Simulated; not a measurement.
# Ge2Co2Yb, PBE: a self-consistent calculation at fixed positions

Program: an electronic-structure code (development build), plane waves with its own PAW datasets. The cell is a known structure type with other elements put in, at an estimated volume. It was generated, and needn't be a real material.

## Input

Lengths are in Å, energies in eV and positions fractional. Keys for the starting density, mixing and convergence are left out.

```yaml
crystal:
  lattice:
    - [0.0, 4.144775, 0.0]
    - [4.144775, 0.0, 0.0]
    - [2.072388, 2.072388, -4.813876]
  atoms:
    - { symbol: Ge, position: [0.375, 0.375, 0.25] }
    - { symbol: Ge, position: [0.625, 0.625, 0.75] }
    - { symbol: Co, position: [0.75, 0.25, 0.5] }
    - { symbol: Co, position: [0.25, 0.75, 0.5] }
    - { symbol: Yb, position: [0.0, 0.0, 0.0] }
kpoints:
  mp_grid: { grid: [5, 5, 4], shift: [0.5, 0.5, 0.5] }
magnetization:
  spin_polarized: false
scf:
  occupations: { method: fermi_dirac, width: 0.0137 }
  lower_state_search: "off"
hamiltonian:
  pseudopotentials: { kind: paw }
  xc: pbe
basis:
  ecutwfc: 420
```

## Result

- Free energy: -32639.5133 eV per cell, -6527.9027 eV per atom (its zero depends on the PAW datasets)
- Energy extrapolated to zero smearing: -32639.5098 eV per cell
- Valence electrons: 86
- k-points at the start of the run: 30
- Spin: not polarised

Electrons near each atom are the smooth valence density's integral over a sphere (radii in Å: Ge 1.40, Co 1.39, Yb 1.40). The spheres may overlap, only waves up to 11 Å⁻¹ are summed, and the values aren't ionic charges.

| Atom | Electrons |
|---|---|
| Ge 1 | 13.30 |
| Ge 2 | 13.30 |
| Co 3 | 16.75 |
| Co 4 | 16.75 |
| Yb 5 | 22.22 |

Long-wave Fourier components of the smooth valence density, as its integral over the cell times exp(-iG·r), in electrons:

| h k l | d, Å | Re | Im |
|---|---|---|---|
| 0 0 1 | 4.814 | -9.81 | 0.00 |
| 0 1 0 | 3.807 | 3.13 | 0.00 |
| 0 1 1 | 3.807 | 3.13 | 0.00 |
| 1 0 0 | 3.807 | 3.13 | 0.00 |
| 1 0 1 | 3.807 | 3.13 | 0.00 |
| 1 1 1 | 2.931 | 10.3 | 0.00 |
| 1 -1 0 | 2.931 | 10.3 | 0.00 |
| 0 1 -1 | 2.538 | 27.0 | 0.00 |
| 1 0 -1 | 2.538 | 27.0 | 0.00 |
| 0 1 2 | 2.538 | 27.0 | 0.00 |
| 1 0 2 | 2.538 | 27.0 | 0.00 |
| 1 1 0 | 2.503 | 37.2 | 0.00 |
| 1 -1 1 | 2.503 | 37.2 | 0.00 |
| 1 -1 -1 | 2.503 | 37.2 | 0.00 |

This state isn't known to be the ground state.
